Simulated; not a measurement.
# YTaBa2O6, a composed functional: a self-consistent calculation at fixed positions

Program: an electronic-structure code (development build), plane waves with its own PAW datasets. The cell matches entry 7117503 of the Crystallography Open Database, at 0.985 times its volume per atom.

## Input

Lengths are in Å, energies in eV and positions fractional. Keys for the starting density, mixing and convergence are left out.

```yaml
crystal:
  lattice:
    - [0.0, 4.193438, 4.193438]
    - [4.193438, 0.0, 4.193438]
    - [4.193438, 4.193438, 0.0]
  atoms:
    - { symbol: "Y", position: [0.0, 0.0, 0.0] }
    - { symbol: Ta, position: [0.5, 0.5, 0.5] }
    - { symbol: Ba, position: [0.25, 0.25, 0.25] }
    - { symbol: Ba, position: [0.75, 0.75, 0.75] }
    - { symbol: O, position: [0.74, 0.26, 0.26] }
    - { symbol: O, position: [0.26, 0.74, 0.26] }
    - { symbol: O, position: [0.26, 0.74, 0.74] }
    - { symbol: O, position: [0.74, 0.26, 0.74] }
    - { symbol: O, position: [0.26, 0.26, 0.74] }
    - { symbol: O, position: [0.74, 0.74, 0.26] }
kpoints:
  mp_grid: { grid: [4, 4, 4], shift: [0.0, 0.0, 0.0] }
magnetization:
  spin_polarized: false
scf:
  occupations: { method: fermi_dirac }
  lower_state_search: "off"
hamiltonian:
  pseudopotentials: { kind: paw }
  xc:
    exchange: { pbe: { weight: 1.0, kappa: 0.546, mu: 0.1166 } }
    correlation: { pbe: { weight: 1.0, beta: 0.0635 } }
basis:
  ecutwfc: 420
```

## Result

- Free energy: -28618.2955 eV per cell, -2861.8296 eV per atom (its zero depends on the PAW datasets)
- Energy extrapolated to zero smearing: -28618.2955 eV per cell
- Valence electrons: 80
- k-points at the start of the run: 8
- Spin: not polarised

Electrons near each atom are the smooth valence density's integral over a sphere (radii in Å: Y 1.40, Ta 1.40, Ba 1.40, O 0.95). The spheres may overlap, only waves up to 11 Å⁻¹ are summed, and the values aren't ionic charges.

| Atom | Electrons |
|---|---|
| Y 1 | 9.38 |
| Ta 2 | 11.81 |
| Ba 3 | 7.36 |
| Ba 4 | 7.36 |
| O 5 | 5.70 |
| O 6 | 5.70 |
| O 7 | 5.70 |
| O 8 | 5.70 |
| O 9 | 5.70 |
| O 10 | 5.70 |

Long-wave Fourier components of the smooth valence density, as its integral over the cell times exp(-iG·r), in electrons:

| h k l | d, Å | Re | Im |
|---|---|---|---|
| 0 0 1 | 4.842 | -3.65 | 0.00 |
| 0 1 0 | 4.842 | -3.65 | 0.00 |
| 1 0 0 | 4.842 | -3.65 | 0.00 |
| 1 1 1 | 4.842 | -3.65 | 0.00 |
| 0 1 1 | 4.193 | 15.5 | 0.00 |
| 1 0 1 | 4.193 | 15.5 | 0.00 |
| 1 1 0 | 4.193 | 15.5 | 0.00 |
| 1 2 1 | 2.965 | 9.41 | 0.00 |
| 2 1 1 | 2.965 | 9.41 | 0.00 |
| 0 1 -1 | 2.965 | 9.41 | 0.00 |
| 1 0 -1 | 2.965 | 9.41 | 0.00 |
| 1 1 2 | 2.965 | 9.41 | 0.00 |
| 1 -1 0 | 2.965 | 9.41 | 0.00 |
| 0 1 2 | 2.529 | -0.38 | 0.00 |

This state isn't known to be the ground state.
